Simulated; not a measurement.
# Ag4Lu, HSE06: a self-consistent calculation at fixed positions

Program: an electronic-structure code (development build), plane waves with its own PAW datasets. The cell matches entry 2105365 of the Crystallography Open Database, at 1.031 times its volume per atom.

## Input

Lengths are in Å, energies in eV and positions fractional. Keys for the starting density, mixing and convergence are left out.

```yaml
crystal:
  lattice:
    - [0.0, 0.0, 4.200835]
    - [3.369073, -3.369073, 2.100417]
    - [3.369073, 3.369073, -2.100417]
  atoms:
    - { symbol: Ag, position: [0.4, 0.8, 0.6] }
    - { symbol: Ag, position: [0.2, 0.4, 0.8] }
    - { symbol: Ag, position: [0.6, 0.2, 0.4] }
    - { symbol: Ag, position: [0.8, 0.6, 0.2] }
    - { symbol: Lu, position: [0.0, 0.0, 0.0] }
kpoints:
  mp_grid: { grid: [3, 2, 2], shift: [0, 0, 0] }
magnetization:
  spin_polarized: false
scf:
  occupations: { method: fermi_dirac }
hamiltonian:
  pseudopotentials: { kind: paw }
  xc: hse06
basis:
  ecutwfc: 420
```

## Result

The hybrid ran on the mesh above. Its free energy and density were then corrected to a 5×4×4 mesh, by adding the change that a PBE run showed between the two meshes.

- Free energy: -45108.4730 eV per cell, -9021.6946 eV per atom (its zero depends on the PAW datasets)
- Valence electrons: 101
- k-points at the start of the run: 8
- Spin: not polarised

Electrons near each atom are the smooth valence density's integral over a sphere (radii in Å: Ag 1.40, Lu 1.40). The spheres may overlap, only waves up to 11 Å⁻¹ are summed, and the values aren't ionic charges.

| Atom | Electrons |
|---|---|
| Ag 1 | 18.12 |
| Ag 2 | 18.12 |
| Ag 3 | 18.12 |
| Ag 4 | 18.12 |
| Lu 5 | 22.81 |

Long-wave Fourier components of the smooth valence density, as its integral over the cell times exp(-iG·r), in electrons:

| h k l | d, Å | Re | Im |
|---|---|---|---|
| 0 1 0 | 4.765 | 4.96 | 0.00 |
| 0 0 1 | 4.765 | 4.97 | 0.00 |
| 1 0 -1 | 3.565 | 4.56 | 0.00 |
| 1 1 0 | 3.565 | 4.56 | 0.00 |
| 1 0 0 | 3.565 | 4.56 | 0.00 |
| 1 1 -1 | 3.565 | 4.56 | 0.00 |
| 0 1 1 | 3.369 | 4.50 | 0.00 |
| 0 1 -1 | 3.369 | 4.50 | 0.00 |
| 1 0 -2 | 2.449 | 4.46 | 0.00 |
| 1 1 1 | 2.449 | 4.45 | 0.00 |
| 1 1 -2 | 2.449 | 57.3 | 0.00 |
| 1 2 0 | 2.449 | 57.3 | 0.00 |
| 1 2 -1 | 2.449 | 4.46 | 0.00 |
| 1 -1 0 | 2.449 | 4.46 | 0.00 |

This state isn't known to be the ground state.
